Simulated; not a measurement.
# Fe4Cl4O4, PBE: a self-consistent calculation at fixed positions

Program: an electronic-structure code (development build), plane waves with its own PAW datasets. The cell is strained, with displaced atoms. It was generated, and needn't be a real material.

## Input

Lengths are in Å, energies in eV and positions fractional. Keys for the starting density, mixing and convergence are left out.

```yaml
crystal:
  lattice:
    - [3.878815, -0.067848, -4.4e-05]
    - [-0.138409, 7.682857, -0.014759]
    - [-7.8e-05, -0.012733, 6.6133]
  atoms:
    - { symbol: Fe, position: [0.984985, 0.093253, 0.234789] }
    - { symbol: Fe, position: [0.986557, 0.100952, 0.751285] }
    - { symbol: Fe, position: [0.500358, 0.907899, 0.00747] }
    - { symbol: Fe, position: [0.510279, 0.899875, 0.479242] }
    - { symbol: Cl, position: [0.977925, 0.296842, 0.993947] }
    - { symbol: Cl, position: [0.968817, 0.293003, 0.518932] }
    - { symbol: Cl, position: [0.486356, 0.69599, 0.273083] }
    - { symbol: Cl, position: [0.487105, 0.690955, 0.744414] }
    - { symbol: O, position: [0.02081, 0.93459, 0.994632] }
    - { symbol: O, position: [0.0299, 0.916756, 0.484422] }
    - { symbol: O, position: [0.457787, 0.081168, 0.237603] }
    - { symbol: O, position: [0.47904, 0.083366, 0.765186] }
kpoints:
  mp_grid: { grid: [5, 3, 3], shift: [0.0, 0.5, 0.5] }
magnetization:
  spin_polarized: false
scf:
  occupations: { method: methfessel_paxton, width: 0.0124 }
  lower_state_search: "off"
hamiltonian:
  pseudopotentials: { kind: paw }
  xc: pbe
basis:
  ecutwfc: 420
```

## Result

- Free energy: -24507.7440 eV per cell, -2042.3120 eV per atom (its zero depends on the PAW datasets)
- Energy extrapolated to zero smearing: -24507.7440 eV per cell
- Valence electrons: 116
- k-points at the start of the run: 23
- Spin: not polarised

Electrons near each atom are the smooth valence density's integral over a sphere (radii in Å: Fe 1.40, Cl 1.28, O 0.95). The spheres may overlap, only waves up to 11 Å⁻¹ are summed, and the values aren't ionic charges.

| Atom | Electrons |
|---|---|
| Fe 1 | 16.19 |
| Fe 2 | 16.25 |
| Fe 3 | 16.02 |
| Fe 4 | 16.16 |
| Cl 5 | 6.27 |
| Cl 6 | 6.26 |
| Cl 7 | 6.29 |
| Cl 8 | 6.16 |
| O 9 | 5.65 |
| O 10 | 5.59 |
| O 11 | 5.63 |
| O 12 | 5.58 |

Long-wave Fourier components of the smooth valence density, as its integral over the cell times exp(-iG·r), in electrons:

| h k l | d, Å | Re | Im |
|---|---|---|---|
| 0 1 0 | 7.679 | 61.4 | -0.94 |
| 0 0 1 | 6.613 | 1.56 | -1.83 |
| 0 1 -1 | 5.021 | -0.07 | -0.11 |
| 0 1 1 | 5.002 | 6.05 | -6.32 |
| 1 0 0 | 3.877 | -0.06 | 0.30 |
| 0 2 0 | 3.840 | 13.8 | -1.80 |
| 1 -1 0 | 3.511 | -1.76 | 33.9 |
| 1 1 0 | 3.413 | 3.18 | -34.6 |
| 1 0 -1 | 3.345 | 1.74 | -3.01 |
| 1 0 1 | 3.344 | 0.55 | 1.68 |
| 0 2 -1 | 3.326 | 0.83 | 0.24 |
| 0 2 1 | 3.315 | 6.24 | -4.58 |
| 0 0 2 | 3.307 | -0.14 | 1.50 |
| 1 -1 1 | 3.103 | -0.36 | -0.02 |

This state isn't known to be the ground state.
